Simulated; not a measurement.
# Sb2Te3, PBE: a self-consistent calculation at fixed positions

Program: an electronic-structure code (development build), plane waves with its own PAW datasets. The cell matches entry 1530738 of the Crystallography Open Database, at 0.995 times its volume per atom.

## Input

Lengths are in Å, energies in eV and positions fractional. Keys for the starting density, mixing and convergence are left out.

```yaml
crystal:
  lattice:
    - [4.243251, 0.0, 0.0]
    - [-2.121626, 3.674766, 0.0]
    - [-2.121626, 1.224922, 9.970812]
  atoms:
    - { symbol: Sb, position: [0.6, 0.4, 0.8] }
    - { symbol: Sb, position: [0.4, 0.6, 0.2] }
    - { symbol: Te, position: [0.789, 0.211, 0.367] }
    - { symbol: Te, position: [0.211, 0.789, 0.633] }
    - { symbol: Te, position: [0.0, 0.0, 0.0] }
kpoints:
  mp_grid: { grid: [5, 5, 2], shift: [0.5, 0.5, 0.5] }
magnetization:
  spin_polarized: false
scf:
  occupations: { method: methfessel_paxton, width: 0.0383 }
  lower_state_search: "off"
hamiltonian:
  pseudopotentials: { kind: paw }
  xc: pbe
basis:
  ecutwfc: 420
```

## Result

- Free energy: -33909.3803 eV per cell, -6781.8761 eV per atom (its zero depends on the PAW datasets)
- Energy extrapolated to zero smearing: -33909.3803 eV per cell
- Valence electrons: 78
- k-points at the start of the run: 15
- Spin: not polarised

Electrons near each atom are the smooth valence density's integral over a sphere (radii in Å: Sb 1.40, Te 1.40). The spheres may overlap, only waves up to 11 Å⁻¹ are summed, and the values aren't ionic charges.

| Atom | Electrons |
|---|---|
| Sb 1 | 12.95 |
| Sb 2 | 12.95 |
| Te 3 | 14.06 |
| Te 4 | 14.06 |
| Te 5 | 14.09 |

Long-wave Fourier components of the smooth valence density, as its integral over the cell times exp(-iG·r), in electrons:

| h k l | d, Å | Re | Im |
|---|---|---|---|
| 0 0 1 | 9.971 | 3.58 | 0.00 |
| 0 0 2 | 4.985 | -8.97 | 0.00 |
| 0 1 0 | 3.647 | -0.26 | 0.00 |
| 1 0 0 | 3.647 | -0.26 | 0.00 |
| 1 -1 -1 | 3.647 | -0.26 | 0.00 |
| 0 1 1 | 3.569 | -2.03 | 0.00 |
| 1 0 -1 | 3.569 | -2.03 | 0.00 |
| 1 -1 0 | 3.569 | -2.03 | 0.00 |
| 0 0 3 | 3.324 | 11.2 | 0.00 |
| 1 0 1 | 3.298 | 6.08 | 0.00 |
| 1 -1 -2 | 3.298 | 6.10 | 0.00 |
| 0 1 -1 | 3.298 | 6.08 | 0.00 |
| 0 1 2 | 3.131 | 46.3 | 0.00 |
| 1 0 -2 | 3.131 | 46.3 | 0.00 |

This state isn't known to be the ground state.
